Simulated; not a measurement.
# Zr6In2, PBE: a self-consistent calculation at fixed positions

Program: an electronic-structure code (development build), plane waves with its own PAW datasets. The cell is strained, with displaced atoms. It was generated, and needn't be a real material.

## Input

Lengths are in Å, energies in eV and positions fractional. Keys for the starting density, mixing and convergence are left out.

```yaml
crystal:
  lattice:
    - [4.51712, 0.143406, -4.39839]
    - [0.055751, 4.417317, -0.087655]
    - [4.502261, -0.031904, 4.383532]
  atoms:
    - { symbol: Zr, position: [0.219781, 0.522221, 0.782206] }
    - { symbol: Zr, position: [0.746744, 0.524106, 0.252655] }
    - { symbol: Zr, position: [0.978966, 0.024985, 0.510185] }
    - { symbol: Zr, position: [0.518568, 0.973145, 0.021244] }
    - { symbol: Zr, position: [0.232101, 0.503054, 0.259853] }
    - { symbol: Zr, position: [0.735635, 0.520742, 0.752279] }
    - { symbol: In, position: [0.008325, 0.961435, 0.985017] }
    - { symbol: In, position: [0.491445, 0.018003, 0.492202] }
kpoints:
  mp_grid: { grid: [3, 4, 3], shift: [0.5, 0.0, 0.5] }
magnetization:
  spin_polarized: false
scf:
  occupations: { method: fermi_dirac }
  lower_state_search: "off"
hamiltonian:
  pseudopotentials: { kind: paw }
  xc: pbe
basis:
  ecutwfc: 420
```

## Result

- Free energy: -36299.6101 eV per cell, -4537.4513 eV per atom (its zero depends on the PAW datasets)
- Energy extrapolated to zero smearing: -36299.4797 eV per cell
- Valence electrons: 98
- k-points at the start of the run: 19
- Spin: not polarised

Electrons near each atom are the smooth valence density's integral over a sphere (radii in Å: Zr 1.40, In 1.40). The spheres may overlap, only waves up to 11 Å⁻¹ are summed, and the values aren't ionic charges.

| Atom | Electrons |
|---|---|
| Zr 1 | 10.15 |
| Zr 2 | 10.16 |
| Zr 3 | 10.12 |
| Zr 4 | 10.15 |
| Zr 5 | 10.10 |
| Zr 6 | 10.15 |
| In 7 | 11.80 |
| In 8 | 11.68 |

Long-wave Fourier components of the smooth valence density, as its integral over the cell times exp(-iG·r), in electrons:

| h k l | d, Å | Re | Im |
|---|---|---|---|
| 1 0 0 | 6.298 | 1.90 | 1.51 |
| 0 0 1 | 6.281 | 1.27 | -0.37 |
| 1 0 1 | 4.509 | 3.12 | 1.84 |
| 0 1 0 | 4.414 | 2.54 | 5.14 |
| 1 0 -1 | 4.388 | 3.39 | -4.41 |
| 1 1 0 | 3.695 | -2.48 | 1.67 |
| 0 1 -1 | 3.630 | -0.56 | 5.60 |
| 0 1 1 | 3.593 | -1.98 | 5.68 |
| 1 -1 0 | 3.539 | -0.73 | -0.11 |
| 1 1 1 | 3.194 | 3.27 | 4.99 |
| 1 1 -1 | 3.176 | 3.30 | -1.48 |
| 2 0 0 | 3.149 | 3.66 | -4.88 |
| 0 0 2 | 3.141 | 3.51 | 3.39 |
| 1 -1 1 | 3.115 | 3.76 | 1.22 |

This state isn't known to be the ground state.
